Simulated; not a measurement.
# Li4In2Zr, PBE: a self-consistent calculation at fixed positions

Program: an electronic-structure code (development build), plane waves with its own PAW datasets. The cell is a known structure type with other elements put in, at an estimated volume. It was generated, and needn't be a real material.

## Input

Lengths are in Å, energies in eV and positions fractional. Keys for the starting density, mixing and convergence are left out.

```yaml
crystal:
  lattice:
    - [5.076709, 0.0, 0.0]
    - [-2.538355, 4.39656, 0.0]
    - [-2.538355, 1.46552, 6.517132]
  atoms:
    - { symbol: Li, position: [0.787, 0.213, 0.361] }
    - { symbol: Li, position: [0.213, 0.787, 0.639] }
    - { symbol: Li, position: [0.927, 0.073, 0.781] }
    - { symbol: Li, position: [0.073, 0.927, 0.219] }
    - { symbol: In, position: [0.635, 0.365, 0.905] }
    - { symbol: In, position: [0.365, 0.635, 0.095] }
    - { symbol: Zr, position: [0.5, 0.5, 0.5] }
kpoints:
  mp_grid: { grid: [4, 4, 3], shift: [0.0, 0.0, 0.0] }
magnetization:
  spin_polarized: false
scf:
  occupations: { method: fermi_dirac }
  lower_state_search: "off"
hamiltonian:
  pseudopotentials: { kind: paw }
  xc: pbe
basis:
  ecutwfc: 420
```

## Result

- Free energy: -16197.4712 eV per cell, -2313.9245 eV per atom (its zero depends on the PAW datasets)
- Energy extrapolated to zero smearing: -16197.4020 eV per cell
- Valence electrons: 50
- k-points at the start of the run: 17
- Spin: not polarised

Electrons near each atom are the smooth valence density's integral over a sphere (radii in Å: Li 1.40, In 1.40, Zr 1.40). The spheres may overlap, only waves up to 11 Å⁻¹ are summed, and the values aren't ionic charges.

| Atom | Electrons |
|---|---|
| Li 1 | 2.65 |
| Li 2 | 2.65 |
| Li 3 | 2.58 |
| Li 4 | 2.58 |
| In 5 | 11.54 |
| In 6 | 11.54 |
| Zr 7 | 10.03 |

Long-wave Fourier components of the smooth valence density, as its integral over the cell times exp(-iG·r), in electrons:

| h k l | d, Å | Re | Im |
|---|---|---|---|
| 0 0 1 | 6.517 | 6.26 | 0.00 |
| 1 0 0 | 4.289 | -16.0 | 0.00 |
| 0 1 0 | 4.289 | -16.0 | 0.00 |
| 1 -1 -1 | 4.289 | -16.0 | 0.00 |
| 1 0 -1 | 4.010 | 4.16 | 0.00 |
| 0 1 1 | 4.010 | 4.16 | 0.00 |
| 1 -1 0 | 4.010 | 4.15 | 0.00 |
| 1 0 1 | 3.269 | -8.12 | 0.00 |
| 0 1 -1 | 3.269 | -8.12 | 0.00 |
| 1 -1 -2 | 3.269 | -8.13 | 0.00 |
| 0 0 2 | 3.259 | 7.85 | 0.00 |
| 0 1 2 | 2.922 | 2.01 | 0.00 |
| 1 0 -2 | 2.922 | 2.01 | 0.00 |
| 1 -1 1 | 2.922 | 2.02 | 0.00 |

This state isn't known to be the ground state.
